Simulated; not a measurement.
# Ga4Rh4, PBE: a self-consistent calculation at fixed positions

Program: an electronic-structure code (development build), plane waves with its own PAW datasets. The cell is strained, with displaced atoms. It was generated, and needn't be a real material.

## Input

Lengths are in Å, energies in eV and positions fractional. Keys for the starting density, mixing and convergence are left out.

```yaml
crystal:
  lattice:
    - [3.158368, -0.076462, -3.218416]
    - [-0.006547, 6.180793, 0.146377]
    - [2.977026, 0.069915, 3.037074]
  atoms:
    - { symbol: Ga, position: [0.007988, 0.014512, 0.05043] }
    - { symbol: Ga, position: [0.004219, 0.535067, 0.0623] }
    - { symbol: Ga, position: [0.500304, 0.011492, 0.468887] }
    - { symbol: Ga, position: [0.510557, 0.537073, 0.438678] }
    - { symbol: Rh, position: [0.941954, 0.267347, 0.550551] }
    - { symbol: Rh, position: [0.004897, 0.782526, 0.590538] }
    - { symbol: Rh, position: [0.498702, 0.261353, 0.954666] }
    - { symbol: Rh, position: [0.495284, 0.72503, 0.002987] }
kpoints:
  mp_grid: { grid: [4, 3, 4], shift: [0.0, 0.0, 0.0] }
magnetization:
  spin_polarized: false
scf:
  occupations: { method: fermi_dirac }
  lower_state_search: "off"
hamiltonian:
  pseudopotentials: { kind: paw }
  xc: pbe
basis:
  ecutwfc: 420
```

## Result

- Free energy: -40746.9730 eV per cell, -5093.3716 eV per atom (its zero depends on the PAW datasets)
- Energy extrapolated to zero smearing: -40746.9050 eV per cell
- Valence electrons: 120
- k-points at the start of the run: 26
- Spin: not polarised

Electrons near each atom are the smooth valence density's integral over a sphere (radii in Å: Ga 1.40, Rh 1.40). The spheres may overlap, only waves up to 11 Å⁻¹ are summed, and the values aren't ionic charges.

| Atom | Electrons |
|---|---|
| Ga 1 | 12.16 |
| Ga 2 | 12.28 |
| Ga 3 | 12.18 |
| Ga 4 | 12.50 |
| Rh 5 | 16.32 |
| Rh 6 | 16.37 |
| Rh 7 | 16.27 |
| Rh 8 | 16.55 |

Long-wave Fourier components of the smooth valence density, as the integral over the cell of the density times exp(-iG·r), in electrons:

| h k l | d, Å | Re | Im |
|---|---|---|---|
| 0 1 0 | 6.176 | -1.51 | 2.97 |
| 1 0 0 | 4.506 | -0.91 | 3.87 |
| 0 0 1 | 4.250 | 1.90 | 1.53 |
| 1 -1 0 | 3.701 | -0.89 | -1.82 |
| 1 1 0 | 3.583 | 8.83 | -0.91 |
| 0 1 1 | 3.555 | -1.64 | 4.61 |
| 0 1 -1 | 3.450 | -6.07 | -1.46 |
| 1 0 -1 | 3.121 | -4.88 | -10.4 |
| 0 2 0 | 3.088 | -7.43 | -6.23 |
| 1 0 1 | 3.064 | -6.67 | 0.04 |
| 1 -1 -1 | 2.840 | 0.38 | -0.45 |
| 1 -1 1 | 2.745 | 11.3 | -2.99 |
| 1 1 1 | 2.744 | -6.36 | 4.52 |
| 1 1 -1 | 2.734 | 4.91 | 1.99 |

This state isn't known to be the ground state.
